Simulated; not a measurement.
# Ir5Ce, a composed functional: a self-consistent calculation at fixed positions

Program: an electronic-structure code (development build), plane waves with its own PAW datasets. The cell is strained, with displaced atoms. It was generated, and needn't be a real material.

## Input

Lengths are in Å, energies in eV and positions fractional. Keys for the starting density, mixing and convergence are left out.

```yaml
crystal:
  lattice:
    - [5.294687, -0.190735, -0.112099]
    - [-2.812525, 4.595086, -0.026939]
    - [-0.091852, -0.078519, 4.402109]
  atoms:
    - { symbol: Ir, position: [0.32012, 0.646914, 0.927279] }
    - { symbol: Ir, position: [0.648266, 0.334785, 0.050124] }
    - { symbol: Ce, position: [0.012381, 0.99782, 0.048408] }
    - { symbol: Ir, position: [0.420203, 0.98078, 0.45633] }
    - { symbol: Ir, position: [0.489555, 0.476105, 0.44959] }
    - { symbol: Ir, position: [0.966563, 0.505677, 0.45031] }
kpoints:
  mp_grid: { grid: [4, 4, 4], shift: [0.5, 0.5, 0.0] }
magnetization:
  spin_polarized: false
scf:
  occupations: { method: fermi_dirac }
  lower_state_search: "off"
hamiltonian:
  pseudopotentials: { kind: paw }
  xc:
    exchange: { pbe: { weight: 1.0, kappa: 0.589, mu: 0.1561 } }
    correlation: { pbe: { weight: 1.0, beta: 0.084 } }
basis:
  ecutwfc: 420
```

## Result

- Free energy: -65603.1010 eV per cell, -10933.8502 eV per atom (its zero depends on the PAW datasets)
- Energy extrapolated to zero smearing: -65602.9831 eV per cell
- Valence electrons: 97
- k-points at the start of the run: 32
- Spin: not polarised

Electrons near each atom are the smooth valence density's integral over a sphere (radii in Å: Ir 1.40, Ce 1.40). The spheres may overlap, only waves up to 11 Å⁻¹ are summed, and the values aren't ionic charges.

| Atom | Electrons |
|---|---|
| Ir 1 | 16.06 |
| Ir 2 | 16.70 |
| Ce 3 | 9.47 |
| Ir 4 | 16.43 |
| Ir 5 | 16.46 |
| Ir 6 | 16.69 |

Long-wave Fourier components of the smooth valence density, as its integral over the cell times exp(-iG·r), in electrons:

| h k l | d, Å | Re | Im |
|---|---|---|---|
| 1 -1 0 | 4.706 | -15.8 | -10.6 |
| 0 1 0 | 4.488 | -20.2 | -0.65 |
| 1 0 0 | 4.411 | -17.7 | -6.41 |
| 0 0 1 | 4.397 | -6.11 | -12.2 |
| 1 -1 -1 | 3.244 | 15.4 | 5.78 |
| 1 0 -1 | 3.205 | -1.97 | 1.42 |
| 0 1 -1 | 3.203 | 10.4 | -2.02 |
| 1 -1 1 | 3.183 | -3.84 | 5.84 |
| 0 1 1 | 3.082 | -2.80 | -0.08 |
| 1 0 1 | 3.031 | 8.98 | 3.44 |
| 1 -2 0 | 2.690 | 12.2 | 1.64 |
| 2 -1 0 | 2.640 | 9.35 | 4.78 |
| 1 1 0 | 2.525 | 12.3 | -2.16 |
| 2 -2 0 | 2.353 | 12.2 | 5.97 |

This state isn't known to be the ground state.
